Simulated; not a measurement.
# Rh2YOs2, r2SCAN with spin-orbit coupling: a self-consistent calculation at fixed positions

Program: an electronic-structure code (development build), plane waves with its own PAW datasets. The cell is a known structure type with other elements put in, then strained and with its atoms displaced. It was generated, and needn't be a real material.

## Input

Lengths are in Å, energies in eV and positions fractional. Keys for the starting density, mixing and convergence are left out.

```yaml
crystal:
  lattice:
    - [0.001143, 4.151491, -0.012063]
    - [4.129679, 0.001143, -0.007165]
    - [2.074251, 2.091199, -5.143425]
  atoms:
    - { symbol: Rh, position: [0.739097, 0.235293, 0.531582], spin: 1, spin_axis: [0.34996, 0.35282, -0.86778] }
    - { symbol: Rh, position: [0.216053, 0.753922, 0.479344], spin: 1, spin_axis: [0.34996, 0.35282, -0.86778] }
    - { symbol: "Y", position: [0.974481, 0.991473, 0.026029] }
    - { symbol: Os, position: [0.364557, 0.365066, 0.291402], spin: 2, spin_axis: [0.34996, 0.35282, -0.86778] }
    - { symbol: Os, position: [0.659772, 0.639228, 0.711305], spin: 2, spin_axis: [0.34996, 0.35282, -0.86778] }
kpoints:
  mp_grid: { grid: [5, 5, 4], shift: [0.0, 0.0, 0.0] }
magnetization:
  noncollinear: true
  spin_orbit: true
scf:
  occupations: { method: gaussian, width: 0.0525 }
hamiltonian:
  pseudopotentials: { kind: paw_fr }
  xc: r2scan
basis:
  ecutwfc: 500
```

## Result

- Free energy: -39414.3573 eV per cell, -7882.8715 eV per atom (its zero depends on the PAW datasets)
- Energy extrapolated to zero smearing: -39414.3537 eV per cell
- Valence electrons: 77
- k-points at the start of the run: 100
- Spin: spinor wavefunctions, with every site's spin moment under 0.01 μB

Electrons near each atom are the smooth valence density's integral over a sphere (radii in Å: Rh 1.40, Y 1.40, Os 1.40). The spheres may overlap, only waves up to 11 Å⁻¹ are summed, and the values aren't ionic charges.

| Atom | Electrons |
|---|---|
| Rh 1 | 17.15 |
| Rh 2 | 17.27 |
| Y 3 | 8.77 |
| Os 4 | 15.35 |
| Os 5 | 15.52 |

Long-wave Fourier components of the smooth valence density, as its integral over the cell times exp(-iG·r), in electrons:

| h k l | d, Å | Re | Im |
|---|---|---|---|
| 0 0 1 | 5.134 | -26.7 | -0.33 |
| 1 0 1 | 3.857 | -13.3 | 0.56 |
| 1 0 0 | 3.841 | -5.05 | 2.37 |
| 0 1 1 | 3.836 | -3.54 | -0.44 |
| 0 1 0 | 3.827 | -6.46 | 0.60 |
| 1 1 1 | 2.929 | 2.20 | -4.41 |
| 1 -1 0 | 2.927 | 1.96 | -2.82 |
| 1 0 2 | 2.648 | 26.1 | -1.52 |
| 0 1 2 | 2.640 | 13.9 | -1.47 |
| 1 0 -1 | 2.633 | 20.3 | 0.73 |
| 0 1 -1 | 2.631 | 14.1 | 0.60 |
| 0 0 2 | 2.567 | 8.27 | -2.36 |
| 1 1 2 | 2.551 | 17.1 | 1.79 |
| 1 -1 1 | 2.545 | 18.8 | 1.21 |

This state isn't known to be the ground state.
